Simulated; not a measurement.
# Ca4Si4Mg4, r2SCAN: a self-consistent calculation at fixed positions

Program: an electronic-structure code (development build), plane waves with its own PAW datasets. The cell matches entry 4000953 of the Crystallography Open Database, at 1.047 times its volume per atom.

## Input

Lengths are in Å, energies in eV and positions fractional. Keys for the starting density, mixing and convergence are left out.

```yaml
crystal:
  lattice:
    - [7.555305, 0.0, 0.0]
    - [0.0, 4.47774426, 0.0]
    - [0.0, 0.0, 8.41937764]
  atoms:
    - { symbol: Ca, position: [0.01955, 0.25, 0.68067] }
    - { symbol: Ca, position: [0.48045, 0.75, 0.18067] }
    - { symbol: Ca, position: [0.51955, 0.25, 0.81933] }
    - { symbol: Ca, position: [0.98045, 0.75, 0.31933] }
    - { symbol: Si, position: [0.27059, 0.25, 0.3856] }
    - { symbol: Si, position: [0.22941, 0.75, 0.8856] }
    - { symbol: Si, position: [0.77059, 0.25, 0.1144] }
    - { symbol: Si, position: [0.72941, 0.75, 0.6144] }
    - { symbol: Mg, position: [0.14414, 0.25, 0.06382] }
    - { symbol: Mg, position: [0.35586, 0.75, 0.56382] }
    - { symbol: Mg, position: [0.64414, 0.25, 0.43618] }
    - { symbol: Mg, position: [0.85586, 0.75, 0.93618] }
kpoints:
  mp_grid: { grid: [3, 4, 2], shift: [0.0, 0.0, 0.5] }
magnetization:
  spin_polarized: false
scf:
  occupations: { method: fermi_dirac }
  lower_state_search: "off"
hamiltonian:
  pseudopotentials: { kind: paw }
  xc: r2scan
basis:
  ecutwfc: 500
```

## Result

- Free energy: -17554.4895 eV per cell, -1462.8741 eV per atom (its zero depends on the PAW datasets)
- Energy extrapolated to zero smearing: -17554.4804 eV per cell
- Valence electrons: 96
- k-points at the start of the run: 6
- Spin: not polarised

Electrons near each atom are the smooth valence density's integral over a sphere (radii in Å: Ca 1.40, Si 1.40, Mg 1.40). The spheres may overlap, only waves up to 11 Å⁻¹ are summed, and the values aren't ionic charges.

| Atom | Electrons |
|---|---|
| Ca 1 | 8.39 |
| Ca 2 | 8.39 |
| Ca 3 | 8.39 |
| Ca 4 | 8.39 |
| Si 5 | 3.22 |
| Si 6 | 3.22 |
| Si 7 | 3.22 |
| Si 8 | 3.22 |
| Mg 9 | 8.93 |
| Mg 10 | 8.93 |
| Mg 11 | 8.93 |
| Mg 12 | 8.93 |

Long-wave Fourier components of the smooth valence density, as its integral over the cell times exp(-iG·r), in electrons:

| h k l | d, Å | Re | Im |
|---|---|---|---|
| 1 0 1 | 5.623 | 7.53 | 0.00 |
| 1 0 -1 | 5.623 | 7.53 | 0.00 |
| 0 0 2 | 4.210 | 5.59 | 0.00 |
| 0 1 1 | 3.953 | 6.76 | 0.00 |
| 0 1 -1 | 3.953 | -6.76 | 0.00 |
| 2 0 0 | 3.778 | 10.8 | 0.00 |
| 1 0 2 | 3.677 | -12.5 | 0.00 |
| 1 0 -2 | 3.677 | 12.5 | 0.00 |
| 1 1 1 | 3.503 | -15.6 | 0.00 |
| 1 1 -1 | 3.503 | -15.6 | 0.00 |
| 1 -1 1 | 3.503 | 15.6 | 0.00 |
| 1 -1 -1 | 3.503 | 15.6 | 0.00 |
| 2 0 1 | 3.447 | -4.72 | 0.00 |
| 2 0 -1 | 3.447 | 4.72 | 0.00 |

This state isn't known to be the ground state.
